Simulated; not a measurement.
# TeF, r2SCAN0: a self-consistent calculation at fixed positions

Program: an electronic-structure code (development build), plane waves with its own PAW datasets. The cell is a known structure type with other elements put in, then strained and with its atoms displaced. It was generated, and needn't be a real material.

## Input

Lengths are in Å, energies in eV and positions fractional. Keys for the starting density, mixing and convergence are left out.

```yaml
crystal:
  lattice:
    - [0.044411, 2.617696, 2.767066]
    - [2.70055, 0.09175, 2.719727]
    - [2.793845, 2.663651, -0.001545]
  atoms:
    - { symbol: Te, position: [0.907466, 0.024171, 0.044736] }
    - { symbol: F, position: [0.569625, 0.407984, 0.50573] }
kpoints:
  mp_grid: { grid: [4, 4, 3], shift: [0, 0, 0] }
magnetization:
  spin_polarized: false
scf:
  occupations: { method: fermi_dirac }
hamiltonian:
  pseudopotentials: { kind: paw }
  xc: r2scan0
basis:
  ecutwfc: 500
```

## Result

The hybrid ran on the mesh above. Its free energy and density were then corrected to a 6×6×6 mesh, by adding the change that an r2SCAN run showed between the two meshes.

- Free energy: -7800.8869 eV per cell, -3900.4434 eV per atom (its zero depends on the PAW datasets)
- Valence electrons: 23
- k-points at the start of the run: 26
- Spin: not polarised

Electrons near each atom are the smooth valence density's integral over a sphere (radii in Å: Te 1.40, F 0.96). The spheres may overlap, only waves up to 11 Å⁻¹ are summed, and the values aren't ionic charges.

| Atom | Electrons |
|---|---|
| Te 1 | 13.70 |
| F 2 | 6.72 |

Long-wave Fourier components of the smooth valence density, as its integral over the cell times exp(-iG·r), in electrons:

| h k l | d, Å | Re | Im |
|---|---|---|---|
| 1 1 1 | 3.155 | 4.04 | 0.85 |
| 0 0 1 | 3.154 | 3.75 | -2.48 |
| 1 0 0 | 3.081 | 2.77 | 7.48 |
| 0 1 0 | 3.010 | 4.51 | -4.41 |
| 1 1 0 | 2.744 | 12.7 | 4.22 |
| 0 1 1 | 2.722 | 12.2 | -0.92 |
| 1 0 1 | 2.592 | 12.3 | 0.12 |
| 1 0 -1 | 1.950 | 7.32 | 2.81 |
| 1 1 2 | 1.928 | 9.77 | -0.52 |
| 1 2 1 | 1.915 | 8.61 | 2.42 |
| 2 1 1 | 1.901 | 7.72 | 2.46 |
| 0 1 -1 | 1.867 | 8.47 | 2.87 |
| 1 -1 0 | 1.830 | 5.82 | 0.51 |
| 0 1 2 | 1.665 | 0.80 | -4.60 |

This state isn't known to be the ground state.
